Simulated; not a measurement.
# YbO6C3H3, r2SCAN: a self-consistent calculation at fixed positions

Program: an electronic-structure code (development build), plane waves with its own PAW datasets. The cell is a known structure type with other elements put in, then strained and with its atoms displaced. It was generated, and needn't be a real material.

## Input

Lengths are in Å, energies in eV and positions fractional. Keys for the starting density, mixing and convergence are left out.

```yaml
crystal:
  lattice:
    - [5.080603, 2.933898, 1.298486]
    - [-5.060757, 2.904432, 1.287315]
    - [-0.015595, -5.832708, 1.280086]
  atoms:
    - { symbol: Yb, position: [0.06253, 0.049155, 0.049192] }
    - { symbol: O, position: [0.170313, 0.165683, 0.776196] }
    - { symbol: O, position: [0.788598, 0.164052, 0.181163] }
    - { symbol: O, position: [0.172418, 0.773386, 0.16983] }
    - { symbol: O, position: [0.496779, 0.49339, 0.746335] }
    - { symbol: O, position: [0.708323, 0.470116, 0.467786] }
    - { symbol: O, position: [0.467014, 0.715376, 0.459968] }
    - { symbol: C, position: [0.444162, 0.436845, 0.911132] }
    - { symbol: C, position: [0.899583, 0.441747, 0.442214] }
    - { symbol: C, position: [0.455363, 0.922971, 0.456928] }
    - { symbol: H, position: [0.697836, 0.6747, 0.201105] }
    - { symbol: H, position: [0.2188, 0.691374, 0.700487] }
    - { symbol: H, position: [0.708224, 0.219083, 0.701432] }
kpoints:
  mp_grid: { grid: [5, 5, 5], shift: [0.5, 0.5, 0.5] }
magnetization:
  spin_polarized: false
scf:
  occupations: { method: fermi_dirac }
  lower_state_search: standard
hamiltonian:
  pseudopotentials: { kind: paw }
  xc: r2scan
basis:
  ecutwfc: 500
```

## Result

- Free energy: -18022.0628 eV per cell, -1386.3125 eV per atom (its zero depends on the PAW datasets)
- Energy extrapolated to zero smearing: -18021.9241 eV per cell
- Valence electrons: 75
- k-points at the start of the run: 63
- Spin: not polarised

Electrons near each atom are the smooth valence density's integral over a sphere (radii in Å: Yb 1.40, O 0.95, C 1.06, H 0.66). The spheres may overlap, only waves up to 11 Å⁻¹ are summed, and the values aren't ionic charges.

| Atom | Electrons |
|---|---|
| Yb 1 | 21.97 |
| O 2 | 6.12 |
| O 3 | 5.99 |
| O 4 | 6.07 |
| O 5 | 5.99 |
| O 6 | 5.99 |
| O 7 | 6.00 |
| C 8 | 5.86 |
| C 9 | 5.43 |
| C 10 | 5.72 |
| H 11 | 0.96 |
| H 12 | 0.83 |
| H 13 | 0.92 |

Long-wave Fourier components of the smooth valence density, as its integral over the cell times exp(-iG·r), in electrons:

| h k l | d, Å | Re | Im |
|---|---|---|---|
| 1 -1 0 | 5.071 | 19.7 | -1.68 |
| 1 0 -1 | 5.070 | 19.3 | -2.06 |
| 0 1 -1 | 5.045 | 18.5 | 0.18 |
| 1 0 0 | 3.544 | 8.33 | -6.43 |
| 0 1 0 | 3.536 | 9.05 | -5.30 |
| 0 0 1 | 3.532 | 9.72 | -6.13 |
| 2 -1 -1 | 2.932 | 2.20 | -2.30 |
| 1 -2 1 | 2.918 | 4.15 | -0.69 |
| 1 1 -2 | 2.917 | 2.43 | -2.16 |
| 1 1 -1 | 2.901 | 16.4 | 8.81 |
| 1 -1 -1 | 2.899 | 18.1 | -11.2 |
| 1 -1 1 | 2.898 | 18.9 | 8.64 |
| 2 -2 0 | 2.535 | 22.1 | -3.79 |
| 2 0 -2 | 2.535 | 22.7 | -3.29 |

This state isn't known to be the ground state.
